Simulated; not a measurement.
# Mg2Cr4O8, a composed functional: a self-consistent calculation at fixed positions

Program: an electronic-structure code (development build), plane waves with its own PAW datasets. The cell matches entry 9006196 of the Crystallography Open Database, at 1.026 times its volume per atom.

## Input

Lengths are in Å, energies in eV and positions fractional. Keys for the starting density, mixing and convergence are left out.

```yaml
crystal:
  lattice:
    - [0.0, 4.202664, 4.202664]
    - [4.202664, 0.0, 4.202664]
    - [4.202664, 4.202664, 0.0]
  atoms:
    - { symbol: Mg, position: [0.125, 0.125, 0.125] }
    - { symbol: Mg, position: [0.875, 0.875, 0.875] }
    - { symbol: Cr, position: [0.5, 0.5, 0.5] }
    - { symbol: Cr, position: [0.0, 0.5, 0.5] }
    - { symbol: Cr, position: [0.5, 0.5, 0.0] }
    - { symbol: Cr, position: [0.5, 0.0, 0.5] }
    - { symbol: O, position: [0.2617, 0.2617, 0.2617] }
    - { symbol: O, position: [0.2851, 0.7383, 0.7383] }
    - { symbol: O, position: [0.2617, 0.2617, 0.7149] }
    - { symbol: O, position: [0.7383, 0.2851, 0.7383] }
    - { symbol: O, position: [0.7149, 0.2617, 0.2617] }
    - { symbol: O, position: [0.7383, 0.7383, 0.7383] }
    - { symbol: O, position: [0.2617, 0.7149, 0.2617] }
    - { symbol: O, position: [0.7383, 0.7383, 0.2851] }
kpoints:
  mp_grid: { grid: [4, 4, 4], shift: [0.0, 0.0, 0.0] }
magnetization:
  spin_polarized: false
scf:
  occupations: { method: gaussian, width: 0.0396 }
  lower_state_search: "off"
hamiltonian:
  pseudopotentials: { kind: paw }
  xc: { exchange: r2scan, correlation: pbe }
basis:
  ecutwfc: 500
```

## Result

- Free energy: -21938.0561 eV per cell, -1567.0040 eV per atom (its zero depends on the PAW datasets)
- Energy extrapolated to zero smearing: -21938.0518 eV per cell
- Valence electrons: 124
- k-points at the start of the run: 8
- Spin: not polarised

Electrons near each atom are the smooth valence density's integral over a sphere (radii in Å: Mg 1.40, Cr 1.40, O 0.95). The spheres may overlap, only waves up to 11 Å⁻¹ are summed, and the values aren't ionic charges.

| Atom | Electrons |
|---|---|
| Mg 1 | 9.65 |
| Mg 2 | 9.65 |
| Cr 3 | 13.97 |
| Cr 4 | 13.97 |
| Cr 5 | 13.97 |
| Cr 6 | 13.97 |
| O 7 | 5.79 |
| O 8 | 5.79 |
| O 9 | 5.79 |
| O 10 | 5.79 |
| O 11 | 5.79 |
| O 12 | 5.79 |
| O 13 | 5.79 |
| O 14 | 5.79 |

Long-wave Fourier components of the smooth valence density, as its integral over the cell times exp(-iG·r), in electrons:

| h k l | d, Å | Re | Im |
|---|---|---|---|
| 0 0 1 | 4.853 | -16.2 | 0.00 |
| 0 1 0 | 4.853 | -16.2 | 0.00 |
| 1 0 0 | 4.853 | -16.2 | 0.00 |
| 1 1 1 | 4.853 | 16.2 | 0.00 |
| 1 2 1 | 2.972 | -14.9 | 0.00 |
| 2 1 1 | 2.972 | -14.9 | 0.00 |
| 0 1 -1 | 2.972 | 14.9 | 0.00 |
| 1 0 -1 | 2.972 | 14.9 | 0.00 |
| 1 1 2 | 2.972 | -14.9 | 0.00 |
| 1 -1 0 | 2.972 | 14.9 | 0.00 |
| 0 1 2 | 2.534 | -24.6 | 0.00 |
| 0 2 1 | 2.534 | -24.6 | 0.00 |
| 1 0 2 | 2.534 | -24.6 | 0.00 |
| 1 1 -1 | 2.534 | 24.6 | 0.00 |

This state isn't known to be the ground state.
